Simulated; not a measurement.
# PrNi, PBE with spin-orbit coupling: a self-consistent calculation at fixed positions

Program: an electronic-structure code (development build), plane waves with its own PAW datasets. The cell is a known structure type with other elements put in, at an estimated volume. It was generated, and needn't be a real material.

## Input

Lengths are in Å, energies in eV and positions fractional. Keys for the starting density, mixing and convergence are left out.

```yaml
crystal:
  lattice:
    - [3.528282, 0.0, 0.0]
    - [0.0, 3.528282, 0.0]
    - [0.0, 0.0, 3.528282]
  atoms:
    - { symbol: Pr, position: [0.5, 0.5, 0.5], spin: 2, spin_axis: [0.4479, 0.85517, 0.2609] }
    - { symbol: Ni, position: [0.0, 0.0, 0.0], spin: 2, spin_axis: [0.4479, 0.85517, 0.2609] }
kpoints:
  mp_grid: { grid: [5, 5, 5], shift: [0.0, 0.0, 0.0] }
magnetization:
  noncollinear: true
  spin_orbit: true
scf:
  occupations: { method: fermi_dirac, width: 0.0507 }
hamiltonian:
  pseudopotentials: { kind: paw_fr }
  xc: pbe
basis:
  ecutwfc: 420
```

## Result

- Free energy: -12781.5308 eV per cell, -6390.7654 eV per atom (its zero depends on the PAW datasets)
- Energy extrapolated to zero smearing: -12781.4998 eV per cell
- Valence electrons: 31
- k-points at the start of the run: 63
- Spin: spinor wavefunctions
- Total spin moment of the cell: about (-1.3, 1.1, -1.3) μB

Electrons near each atom are the smooth valence density's integral over a sphere (radii in Å: Pr 1.40, Ni 1.38). The spheres may overlap, only waves up to 11 Å⁻¹ are summed, and the values aren't ionic charges. The spin moments are the program's own, under a smooth weight round each atom that overlaps its neighbours', so an atom can show some of a neighbour's spin and they needn't add up to the total.

| Atom | Electrons | Spin moment (x, y, z), μB |
|---|---|---|
| Pr 1 | 10.54 | -1.13, 0.98, -1.09 |
| Ni 2 | 17.47 | 0.06, -0.05, 0.05 |

Long-wave Fourier components of the smooth valence density, as the integral over the cell of the density times exp(-iG·r), in electrons:

| h k l | d, Å | Re | Im |
|---|---|---|---|
| 0 0 1 | 3.528 | 7.76 | 0.00 |
| 0 1 0 | 3.528 | 7.76 | 0.00 |
| 1 0 0 | 3.528 | 7.76 | 0.00 |
| 0 1 1 | 2.495 | 16.4 | 0.00 |
| 0 1 -1 | 2.495 | 16.4 | 0.00 |
| 1 0 1 | 2.495 | 16.4 | 0.00 |
| 1 0 -1 | 2.495 | 16.4 | 0.00 |
| 1 1 0 | 2.495 | 16.4 | 0.00 |
| 1 -1 0 | 2.495 | 16.4 | 0.00 |
| 1 1 1 | 2.037 | 7.93 | 0.00 |
| 1 1 -1 | 2.037 | 7.93 | 0.00 |
| 1 -1 1 | 2.037 | 7.92 | 0.00 |
| 1 -1 -1 | 2.037 | 7.93 | 0.00 |
| 0 0 2 | 1.764 | 10.9 | 0.00 |

This state isn't known to be the ground state. An open f shell has many self-consistent states, and a run often ends in a higher one.
